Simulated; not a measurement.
# Li8Zn4Si4, PBE: a self-consistent calculation at fixed positions

Program: an electronic-structure code (development build), plane waves with its own PAW datasets. The cell is strained, with displaced atoms. It was generated, and needn't be a real material.

## Input

Lengths are in Å, energies in eV and positions fractional. Keys for the starting density, mixing and convergence are left out.

```yaml
crystal:
  lattice:
    - [4.268451, 0.051707, -0.039334]
    - [-2.089446, 3.67537, 0.028854]
    - [-0.152334, 0.041086, 16.31372]
  atoms:
    - { symbol: Li, position: [0.345267, 0.650959, 0.043808] }
    - { symbol: Li, position: [0.67771, 0.336383, 0.962777] }
    - { symbol: Zn, position: [0.992261, 0.0071, 0.3833] }
    - { symbol: Zn, position: [0.007991, 0.020402, 0.611852] }
    - { symbol: Li, position: [0.332788, 0.662248, 0.539745] }
    - { symbol: Li, position: [0.670225, 0.322752, 0.456147] }
    - { symbol: Zn, position: [0.99411, 0.991667, 0.136] }
    - { symbol: Zn, position: [0.027321, 0.001676, 0.870354] }
    - { symbol: Si, position: [0.329043, 0.661348, 0.870971] }
    - { symbol: Si, position: [0.665559, 0.329202, 0.124291] }
    - { symbol: Li, position: [0.334615, 0.672514, 0.711143] }
    - { symbol: Li, position: [0.668517, 0.33849, 0.28617] }
    - { symbol: Li, position: [0.348696, 0.656414, 0.210014] }
    - { symbol: Li, position: [0.668015, 0.333089, 0.79311] }
    - { symbol: Si, position: [0.314425, 0.665331, 0.370633] }
    - { symbol: Si, position: [0.654138, 0.324482, 0.625531] }
kpoints:
  mp_grid: { grid: [5, 5, 2], shift: [0.0, 0.0, 0.5] }
magnetization:
  spin_polarized: false
scf:
  occupations: { method: fermi_dirac }
  lower_state_search: "off"
hamiltonian:
  pseudopotentials: { kind: paw }
  xc: pbe
basis:
  ecutwfc: 420
```

## Result

- Free energy: -17461.0835 eV per cell, -1091.3177 eV per atom (its zero depends on the PAW datasets)
- Energy extrapolated to zero smearing: -17461.0493 eV per cell
- Valence electrons: 88
- k-points at the start of the run: 25
- Spin: not polarised

Electrons near each atom are the smooth valence density's integral over a sphere (radii in Å: Li 1.40, Zn 1.40, Si 1.40). The spheres may overlap, only waves up to 11 Å⁻¹ are summed, and the values aren't ionic charges.

| Atom | Electrons |
|---|---|
| Li 1 | 2.69 |
| Li 2 | 2.68 |
| Zn 3 | 11.35 |
| Zn 4 | 11.36 |
| Li 5 | 2.76 |
| Li 6 | 2.76 |
| Zn 7 | 11.35 |
| Zn 8 | 11.38 |
| Si 9 | 3.37 |
| Si 10 | 3.39 |
| Li 11 | 2.69 |
| Li 12 | 2.69 |
| Li 13 | 2.80 |
| Li 14 | 2.77 |
| Si 15 | 3.33 |
| Si 16 | 3.32 |

Long-wave Fourier components of the smooth valence density, as its integral over the cell times exp(-iG·r), in electrons:

| h k l | d, Å | Re | Im |
|---|---|---|---|
| 0 0 1 | 16.311 | -1.75 | -0.79 |
| 0 0 2 | 8.156 | 0.35 | 0.10 |
| 0 0 3 | 5.437 | -5.48 | 1.35 |
| 0 0 4 | 4.078 | -36.7 | -0.16 |
| 1 0 0 | 3.736 | 25.3 | -1.17 |
| 0 1 0 | 3.700 | 25.1 | -1.52 |
| 1 -1 0 | 3.658 | 25.4 | 0.28 |
| 1 0 -1 | 3.653 | -3.95 | -0.02 |
| 1 0 1 | 3.631 | 0.40 | -0.96 |
| 0 1 1 | 3.613 | -1.06 | 1.15 |
| 0 1 -1 | 3.604 | -2.68 | 1.51 |
| 1 -1 -1 | 3.584 | -2.29 | -1.44 |
| 1 -1 1 | 3.555 | 0.06 | -2.92 |
| 1 0 -2 | 3.414 | 1.17 | -0.39 |

This state isn't known to be the ground state.
